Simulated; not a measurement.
# Pb3Ho, PBE: a self-consistent calculation at fixed positions

Program: an electronic-structure code (development build), plane waves with its own PAW datasets. The cell matches entry 1538903 of the Crystallography Open Database, at 1.020 times its volume per atom.

## Input

Lengths are in Å, energies in eV and positions fractional. Keys for the starting density, mixing and convergence are left out.

```yaml
crystal:
  lattice:
    - [4.832119, 0.0, 0.0]
    - [0.0, 4.832119, 0.0]
    - [0.0, 0.0, 4.832119]
  atoms:
    - { symbol: Pb, position: [0.0, 0.5, 0.5] }
    - { symbol: Pb, position: [0.5, 0.0, 0.5] }
    - { symbol: Pb, position: [0.5, 0.5, 0.0] }
    - { symbol: Ho, position: [0.0, 0.0, 0.0] }
kpoints:
  mp_grid: { grid: [4, 4, 4], shift: [0.5, 0.5, 0.5] }
magnetization:
  spin_polarized: false
scf:
  occupations: { method: fermi_dirac }
  lower_state_search: "off"
hamiltonian:
  pseudopotentials: { kind: paw }
  xc: pbe
basis:
  ecutwfc: 420
```

## Result

- Free energy: -47037.8005 eV per cell, -11759.4501 eV per atom (its zero depends on the PAW datasets)
- Energy extrapolated to zero smearing: -47037.4606 eV per cell
- Valence electrons: 63
- k-points at the start of the run: 4
- Spin: not polarised

Electrons near each atom are the smooth valence density's integral over a sphere (radii in Å: Pb 1.40, Ho 1.40). The spheres may overlap, only waves up to 11 Å⁻¹ are summed, and the values aren't ionic charges.

| Atom | Electrons |
|---|---|
| Pb 1 | 12.05 |
| Pb 2 | 12.05 |
| Pb 3 | 12.05 |
| Ho 4 | 18.93 |

Long-wave Fourier components of the smooth valence density, as its integral over the cell times exp(-iG·r), in electrons:

| h k l | d, Å | Re | Im |
|---|---|---|---|
| 0 0 1 | 4.832 | 6.53 | 0.00 |
| 0 1 0 | 4.832 | 6.53 | 0.00 |
| 1 0 0 | 4.832 | 6.53 | 0.00 |
| 0 1 1 | 3.417 | 6.20 | 0.00 |
| 0 1 -1 | 3.417 | 6.20 | 0.00 |
| 1 0 1 | 3.417 | 6.20 | 0.00 |
| 1 0 -1 | 3.417 | 6.20 | 0.00 |
| 1 1 0 | 3.417 | 6.20 | 0.00 |
| 1 -1 0 | 3.417 | 6.20 | 0.00 |
| 1 1 1 | 2.790 | 33.6 | 0.00 |
| 1 1 -1 | 2.790 | 33.6 | 0.00 |
| 1 -1 1 | 2.790 | 33.6 | 0.00 |
| 1 -1 -1 | 2.790 | 33.6 | 0.00 |
| 0 0 2 | 2.416 | 28.7 | 0.00 |

This state isn't known to be the ground state.
